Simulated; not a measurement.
# Sc10Ge6, PBE: a self-consistent calculation at fixed positions

Program: an electronic-structure code (development build), plane waves with its own PAW datasets. The cell is a known structure type with other elements put in, then strained and with its atoms displaced. It was generated, and needn't be a real material.

## Input

Lengths are in Å, energies in eV and positions fractional. Keys for the starting density, mixing and convergence are left out.

```yaml
crystal:
  lattice:
    - [8.06345, -0.043498, -0.123791]
    - [-4.069396, 7.178703, 0.105248]
    - [-0.089771, 0.036302, 5.912584]
  atoms:
    - { symbol: Sc, position: [0.227957, 0.998025, 0.243686] }
    - { symbol: Sc, position: [0.247785, 0.244211, 0.754015] }
    - { symbol: Sc, position: [0.992275, 0.234788, 0.240517] }
    - { symbol: Sc, position: [0.773536, 0.003063, 0.749162] }
    - { symbol: Sc, position: [0.766524, 0.757505, 0.24626] }
    - { symbol: Sc, position: [0.988813, 0.749684, 0.743547] }
    - { symbol: Sc, position: [0.337461, 0.668981, 0.016232] }
    - { symbol: Sc, position: [0.6642, 0.333298, 0.503856] }
    - { symbol: Sc, position: [0.671027, 0.327386, 0.99725] }
    - { symbol: Sc, position: [0.33364, 0.659082, 0.482293] }
    - { symbol: Ge, position: [0.609547, 0.006656, 0.240372] }
    - { symbol: Ge, position: [0.61546, 0.60169, 0.765158] }
    - { symbol: Ge, position: [0.012585, 0.606528, 0.252774] }
    - { symbol: Ge, position: [0.395752, 0.012308, 0.750962] }
    - { symbol: Ge, position: [0.38932, 0.388227, 0.254995] }
    - { symbol: Ge, position: [0.009403, 0.394772, 0.761551] }
kpoints:
  mp_grid: { grid: [3, 3, 3], shift: [0.0, 0.0, 0.0] }
magnetization:
  spin_polarized: false
scf:
  occupations: { method: fermi_dirac }
  lower_state_search: "off"
hamiltonian:
  pseudopotentials: { kind: paw }
  xc: pbe
basis:
  ecutwfc: 420
```

## Result

- Free energy: -47140.8257 eV per cell, -2946.3016 eV per atom (its zero depends on the PAW datasets)
- Energy extrapolated to zero smearing: -47140.6546 eV per cell
- Valence electrons: 194
- k-points at the start of the run: 14
- Spin: not polarised

Electrons near each atom are the smooth valence density's integral over a sphere (radii in Å: Sc 1.40, Ge 1.40). The spheres may overlap, only waves up to 11 Å⁻¹ are summed, and the values aren't ionic charges.

| Atom | Electrons |
|---|---|
| Sc 1 | 9.42 |
| Sc 2 | 9.47 |
| Sc 3 | 9.46 |
| Sc 4 | 9.40 |
| Sc 5 | 9.41 |
| Sc 6 | 9.47 |
| Sc 7 | 9.55 |
| Sc 8 | 9.54 |
| Sc 9 | 9.56 |
| Sc 10 | 9.56 |
| Ge 11 | 13.04 |
| Ge 12 | 13.05 |
| Ge 13 | 13.06 |
| Ge 14 | 13.00 |
| Ge 15 | 13.05 |
| Ge 16 | 13.03 |

Long-wave Fourier components of the smooth valence density, as its integral over the cell times exp(-iG·r), in electrons:

| h k l | d, Å | Re | Im |
|---|---|---|---|
| 0 1 0 | 7.156 | -13.0 | -2.51 |
| 1 -1 0 | 7.055 | -10.9 | -0.96 |
| 1 0 0 | 6.992 | -10.3 | 0.12 |
| 0 0 1 | 5.910 | 3.30 | -1.64 |
| 1 -1 -1 | 4.605 | -4.08 | -0.75 |
| 0 1 1 | 4.584 | 3.21 | -1.13 |
| 1 0 -1 | 4.560 | 2.66 | 1.19 |
| 0 1 -1 | 4.530 | -1.78 | 0.11 |
| 1 0 1 | 4.469 | -2.93 | 1.29 |
| 1 -1 1 | 4.460 | 2.51 | 3.95 |
| 1 -2 0 | 4.124 | -11.7 | -1.54 |
| 1 1 0 | 4.087 | -12.2 | 3.83 |
| 2 -1 0 | 4.030 | -10.9 | 2.45 |
| 0 2 0 | 3.578 | 2.35 | -4.17 |

This state isn't known to be the ground state.
